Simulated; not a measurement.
# AgTb, r2SCAN: a self-consistent calculation at fixed positions

Program: an electronic-structure code (development build), plane waves with its own PAW datasets. The cell is a known structure type with other elements put in, at an estimated volume. It was generated, and needn't be a real material.

## Input

Lengths are in Å, energies in eV and positions fractional. Keys for the starting density, mixing and convergence are left out.

```yaml
crystal:
  lattice:
    - [3.581428, 0.0, 0.0]
    - [0.0, 3.581428, 0.0]
    - [0.0, 0.0, 3.581428]
  atoms:
    - { symbol: Ag, position: [0.0, 0.0, 0.0] }
    - { symbol: Tb, position: [0.5, 0.5, 0.5] }
kpoints:
  mp_grid: { grid: [5, 5, 5], shift: [0.0, 0.0, 0.0] }
magnetization:
  spin_polarized: false
scf:
  occupations: { method: fermi_dirac, width: 0.0484 }
  lower_state_search: standard
hamiltonian:
  pseudopotentials: { kind: paw }
  xc: r2scan
basis:
  ecutwfc: 500
```

## Result

- Free energy: -17555.8764 eV per cell, -8777.9382 eV per atom (its zero depends on the PAW datasets)
- Energy extrapolated to zero smearing: -17555.8630 eV per cell
- Valence electrons: 38
- k-points at the start of the run: 63 (the crystal's symmetry wasn't imposed)
- Spin: not polarised

Electrons near each atom are the smooth valence density's integral over a sphere (radii in Å: Ag 1.40, Tb 1.40). The spheres may overlap, only waves up to 11 Å⁻¹ are summed, and the values aren't ionic charges.

| Atom | Electrons |
|---|---|
| Ag 1 | 18.22 |
| Tb 2 | 16.80 |

Long-wave Fourier components of the smooth valence density, as its integral over the cell times exp(-iG·r), in electrons:

| h k l | d, Å | Re | Im |
|---|---|---|---|
| 0 0 1 | 3.581 | 1.13 | 0.00 |
| 0 1 0 | 3.581 | 1.13 | 0.00 |
| 1 0 0 | 3.581 | 1.13 | 0.00 |
| 0 1 1 | 2.533 | 21.0 | 0.00 |
| 0 1 -1 | 2.533 | 21.0 | 0.00 |
| 1 0 1 | 2.533 | 21.0 | 0.00 |
| 1 0 -1 | 2.533 | 21.0 | 0.00 |
| 1 1 0 | 2.533 | 21.0 | 0.00 |
| 1 -1 0 | 2.533 | 21.0 | 0.00 |
| 1 1 1 | 2.068 | 0.51 | 0.00 |
| 1 1 -1 | 2.068 | 0.51 | 0.00 |
| 1 -1 1 | 2.068 | 0.51 | 0.00 |
| 1 -1 -1 | 2.068 | 0.51 | 0.00 |
| 0 0 2 | 1.791 | 13.6 | 0.00 |

This state isn't known to be the ground state.
